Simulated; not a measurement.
# Li2Be2B2O6, PBE: a self-consistent calculation at fixed positions

Program: an electronic-structure code (development build), plane waves with its own PAW datasets. The cell is strained, with displaced atoms. It was generated, and needn't be a real material.

## Input

Lengths are in Å, energies in eV and positions fractional. Keys for the starting density, mixing and convergence are left out.

```yaml
crystal:
  lattice:
    - [4.633483, 0.068131, -0.127587]
    - [2.334436, 4.237038, -0.152372]
    - [1.696248, 1.438205, 5.487354]
  atoms:
    - { symbol: Li, position: [0.709545, 0.159163, 0.151736] }
    - { symbol: Li, position: [0.264375, 0.891559, 0.790934] }
    - { symbol: Be, position: [0.380273, 0.724329, 0.34425] }
    - { symbol: Be, position: [0.664656, 0.243365, 0.688691] }
    - { symbol: B, position: [0.080648, 0.372404, 0.289578] }
    - { symbol: B, position: [0.946369, 0.588555, 0.724118] }
    - { symbol: O, position: [0.131091, 0.696094, 0.214356] }
    - { symbol: O, position: [0.908804, 0.326483, 0.771491] }
    - { symbol: O, position: [0.318181, 0.106039, 0.260363] }
    - { symbol: O, position: [0.71096, 0.8908, 0.746292] }
    - { symbol: O, position: [0.240606, 0.600271, 0.682413] }
    - { symbol: O, position: [0.737409, 0.449073, 0.329917] }
kpoints:
  mp_grid: { grid: [5, 5, 3], shift: [0.0, 0.5, 0.5] }
magnetization:
  spin_polarized: false
scf:
  occupations: { method: fermi_dirac }
  lower_state_search: "off"
hamiltonian:
  pseudopotentials: { kind: paw }
  xc: pbe
basis:
  ecutwfc: 420
```

## Result

- Free energy: -4324.2397 eV per cell, -360.3533 eV per atom (its zero depends on the PAW datasets)
- Energy extrapolated to zero smearing: -4324.2397 eV per cell
- Valence electrons: 52
- k-points at the start of the run: 38
- Spin: not polarised

Electrons near each atom are the smooth valence density's integral over a sphere (radii in Å: Li 1.40, Be 1.31, B 1.15, O 0.95). The spheres may overlap, only waves up to 11 Å⁻¹ are summed, and the values aren't ionic charges.

| Atom | Electrons |
|---|---|
| Li 1 | 3.26 |
| Li 2 | 3.77 |
| Be 3 | 4.28 |
| Be 4 | 3.70 |
| B 5 | 5.16 |
| B 6 | 5.96 |
| O 7 | 5.77 |
| O 8 | 6.03 |
| O 9 | 6.05 |
| O 10 | 5.99 |
| O 11 | 5.97 |
| O 12 | 5.94 |

Long-wave Fourier components of the smooth valence density, as its integral over the cell times exp(-iG·r), in electrons:

| h k l | d, Å | Re | Im |
|---|---|---|---|
| 0 0 1 | 5.560 | -3.53 | 0.76 |
| 0 1 0 | 4.093 | -5.03 | 1.17 |
| 1 0 0 | 3.993 | 5.59 | -0.91 |
| 1 1 0 | 3.853 | -0.18 | -0.57 |
| 1 1 1 | 3.829 | -2.57 | 0.79 |
| 0 1 1 | 3.726 | -0.03 | -0.20 |
| 1 0 1 | 3.459 | -4.05 | 2.83 |
| 1 0 -1 | 3.063 | 5.53 | -2.47 |
| 0 1 -1 | 2.988 | 8.19 | -0.70 |
| 0 0 2 | 2.780 | -26.5 | -0.49 |
| 1 1 -1 | 2.761 | 1.81 | 1.78 |
| 1 1 2 | 2.734 | 14.5 | -1.47 |
| 0 1 2 | 2.590 | 4.74 | -1.92 |
| 1 0 2 | 2.432 | -8.20 | 1.16 |

This state isn't known to be the ground state.
